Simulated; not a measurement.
# SrLiB4Ir4, a composed functional: a self-consistent calculation at fixed positions

Program: an electronic-structure code (development build), plane waves with its own PAW datasets. The cell is a crystal's, with a point defect. It was generated, and needn't be a real material.

## Input

Lengths are in Å, energies in eV and positions fractional. Keys for the starting density, mixing and convergence are left out.

```yaml
crystal:
  lattice:
    - [0.0379, 4.478909, 2.749037]
    - [-0.020584, -4.694272, 3.085072]
    - [5.096842, 0.141026, -2.90165]
  atoms:
    - { symbol: Sr, position: [0.011897, 0.005208, 0.993872] }
    - { symbol: Li, position: [0.754659, 0.249314, 0.503713] }
    - { symbol: B, position: [0.322806, 0.671642, 0.008038] }
    - { symbol: B, position: [0.682201, 0.319367, 0.001817] }
    - { symbol: B, position: [0.426945, 0.581493, 0.499689] }
    - { symbol: B, position: [0.079902, 0.924514, 0.506309] }
    - { symbol: Ir, position: [0.354578, 0.362849, 0.726297] }
    - { symbol: Ir, position: [0.629825, 0.629515, 0.250299] }
    - { symbol: Ir, position: [0.376247, 0.872678, 0.74714] }
    - { symbol: Ir, position: [0.133456, 0.624239, 0.249958] }
kpoints:
  mp_grid: { grid: [4, 4, 4], shift: [0.0, 0.5, 0.0] }
magnetization:
  spin_polarized: false
scf:
  occupations: { method: gaussian, width: 0.1326 }
  lower_state_search: "off"
hamiltonian:
  pseudopotentials: { kind: paw }
  xc: { exchange: { slater: 0.61, rpbe: 0.39 }, correlation: lyp }
basis:
  ecutwfc: 420
```

## Result

- Free energy: -51087.9379 eV per cell, -5108.7938 eV per atom (its zero depends on the PAW datasets)
- Energy extrapolated to zero smearing: -51087.9283 eV per cell
- Valence electrons: 93
- k-points at the start of the run: 32
- Spin: not polarised

Electrons near each atom are the smooth valence density's integral over a sphere (radii in Å: Sr 1.40, Li 1.40, B 1.15, Ir 1.40). The spheres may overlap, only waves up to 11 Å⁻¹ are summed, and the values aren't ionic charges.

| Atom | Electrons |
|---|---|
| Sr 1 | 8.23 |
| Li 2 | 2.55 |
| B 3 | 3.49 |
| B 4 | 3.25 |
| B 5 | 3.61 |
| B 6 | 3.54 |
| Ir 7 | 16.46 |
| Ir 8 | 16.69 |
| Ir 9 | 16.64 |
| Ir 10 | 16.86 |

Long-wave Fourier components of the smooth valence density, as its integral over the cell times exp(-iG·r), in electrons:

| h k l | d, Å | Re | Im |
|---|---|---|---|
| 0 0 1 | 5.105 | 2.59 | 0.12 |
| 1 -1 0 | 4.577 | 4.36 | 1.66 |
| 0 1 -1 | 4.554 | -13.6 | -18.4 |
| 0 1 0 | 4.549 | -13.0 | 17.9 |
| 1 0 0 | 4.332 | -12.5 | -19.7 |
| 1 0 -1 | 4.292 | -12.8 | 17.3 |
| 1 -1 1 | 3.430 | 1.71 | -0.20 |
| 1 -1 -1 | 3.386 | 1.85 | -0.36 |
| 1 1 -1 | 2.911 | 2.54 | 0.12 |
| 0 1 -2 | 2.830 | 17.4 | -16.0 |
| 0 1 1 | 2.826 | 17.7 | 15.2 |
| 1 0 1 | 2.784 | 17.5 | -11.5 |
| 1 0 -2 | 2.752 | 17.4 | 11.6 |
| 1 -2 1 | 2.696 | -6.04 | -9.82 |

This state isn't known to be the ground state.
